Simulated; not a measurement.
# TeSc, r2SCAN: a self-consistent calculation at fixed positions

Program: an electronic-structure code (development build), plane waves with its own PAW datasets. The cell is a known structure type with other elements put in, at an estimated volume, with no exact symmetry. It was generated, and needn't be a real material.

## Input

Lengths are in Å, energies in eV and positions fractional. Keys for the starting density, mixing and convergence are left out.

```yaml
crystal:
  lattice:
    - [-0.03424608, 2.77355933, 2.79538663]
    - [2.82446518, 0.02261764, 2.73852291]
    - [2.8252406, 2.71747104, 0.02184221]
  atoms:
    - { symbol: Te, position: [0.467368, 0.509966, 0.534279] }
    - { symbol: Sc, position: [0.979377, 0.110624, 0.972054] }
kpoints:
  mp_grid: { grid: [6, 6, 6], shift: [0.0, 0.5, 0.0] }
magnetization:
  spin_polarized: false
scf:
  occupations: { method: fermi_dirac, width: 0.0804 }
  lower_state_search: "off"
hamiltonian:
  pseudopotentials: { kind: paw }
  xc: r2scan
basis:
  ecutwfc: 500
```

## Result

- Free energy: -9136.9058 eV per cell, -4568.4529 eV per atom (its zero depends on the PAW datasets)
- Energy extrapolated to zero smearing: -9136.8926 eV per cell
- Valence electrons: 27
- k-points at the start of the run: 108
- Spin: not polarised

Electrons near each atom are the smooth valence density's integral over a sphere (radii in Å: Te 1.40, Sc 1.40). The spheres may overlap, only waves up to 11 Å⁻¹ are summed, and the values aren't ionic charges.

| Atom | Electrons |
|---|---|
| Te 1 | 14.55 |
| Sc 2 | 9.89 |

Long-wave Fourier components of the smooth valence density, as the integral over the cell of the density times exp(-iG·r), in electrons:

| h k l | d, Å | Re | Im |
|---|---|---|---|
| 1 0 0 | 3.263 | -3.19 | -1.19 |
| 1 1 1 | 3.211 | -3.78 | -1.85 |
| 0 0 1 | 3.175 | -3.13 | 3.32 |
| 0 1 0 | 3.174 | -4.80 | -3.70 |
| 0 1 1 | 2.842 | 13.9 | -5.49 |
| 1 1 0 | 2.755 | 13.5 | -1.94 |
| 1 0 1 | 2.733 | 14.2 | 1.67 |
| 1 0 -1 | 1.990 | 9.45 | 2.24 |
| 1 -1 0 | 1.982 | 8.45 | 4.53 |
| 2 1 1 | 1.969 | 9.59 | -0.24 |
| 1 2 1 | 1.966 | 7.65 | -4.31 |
| 1 1 2 | 1.958 | 9.45 | -2.50 |
| 0 1 -1 | 1.913 | 8.01 | -2.06 |
| 1 -1 -1 | 1.719 | -1.61 | -0.27 |

This state isn't known to be the ground state.
